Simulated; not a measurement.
# RbSb, r2SCAN: a self-consistent calculation at fixed positions

Program: an electronic-structure code (development build), plane waves with its own PAW datasets. The cell is a known structure type with other elements put in, then strained and with its atoms displaced. It was generated, and needn't be a real material.

## Input

Lengths are in Å, energies in eV and positions fractional. Keys for the starting density, mixing and convergence are left out.

```yaml
crystal:
  lattice:
    - [-0.11752, 3.359455, 3.32712]
    - [3.29073, -0.072596, 3.282196]
    - [3.384523, 3.408324, -0.16639]
  atoms:
    - { symbol: Rb, position: [0.523476, 0.487821, 0.499615] }
    - { symbol: Sb, position: [0.026151, 0.972674, 0.005393] }
kpoints:
  mp_grid: { grid: [5, 5, 5], shift: [0.5, 0.5, 0.0] }
magnetization:
  spin_polarized: false
scf:
  occupations: { method: fermi_dirac }
  lower_state_search: "off"
hamiltonian:
  pseudopotentials: { kind: paw }
  xc: r2scan
basis:
  ecutwfc: 500
```

## Result

- Free energy: -9776.1532 eV per cell, -4888.0766 eV per atom (its zero depends on the PAW datasets)
- Energy extrapolated to zero smearing: -9776.0761 eV per cell
- Valence electrons: 24
- k-points at the start of the run: 63
- Spin: not polarised

Electrons near each atom are the smooth valence density's integral over a sphere (radii in Å: Rb 1.40, Sb 1.40). The spheres may overlap, only waves up to 11 Å⁻¹ are summed, and the values aren't ionic charges.

| Atom | Electrons |
|---|---|
| Rb 1 | 7.53 |
| Sb 2 | 13.00 |

Long-wave Fourier components of the smooth valence density, as the integral over the cell of the density times exp(-iG·r), in electrons:

| h k l | d, Å | Re | Im |
|---|---|---|---|
| 0 0 1 | 4.046 | 5.26 | -0.38 |
| 1 0 0 | 3.970 | 5.16 | -0.95 |
| 0 1 0 | 3.899 | 5.08 | 1.41 |
| 1 1 1 | 3.789 | 5.19 | 0.09 |
| 1 0 1 | 3.418 | 14.4 | -2.63 |
| 0 1 1 | 3.391 | 14.4 | 1.72 |
| 1 1 0 | 3.381 | 14.5 | -0.26 |
| 1 0 -1 | 2.473 | 10.3 | -1.42 |
| 0 1 -1 | 2.449 | 10.2 | 1.71 |
| 1 -1 0 | 2.418 | 9.69 | -3.04 |
| 1 1 2 | 2.397 | 10.0 | -0.62 |
| 2 1 1 | 2.362 | 9.70 | -1.95 |
| 1 2 1 | 2.323 | 9.64 | 1.03 |
| 1 1 -1 | 2.097 | 4.01 | 0.41 |

This state isn't known to be the ground state.
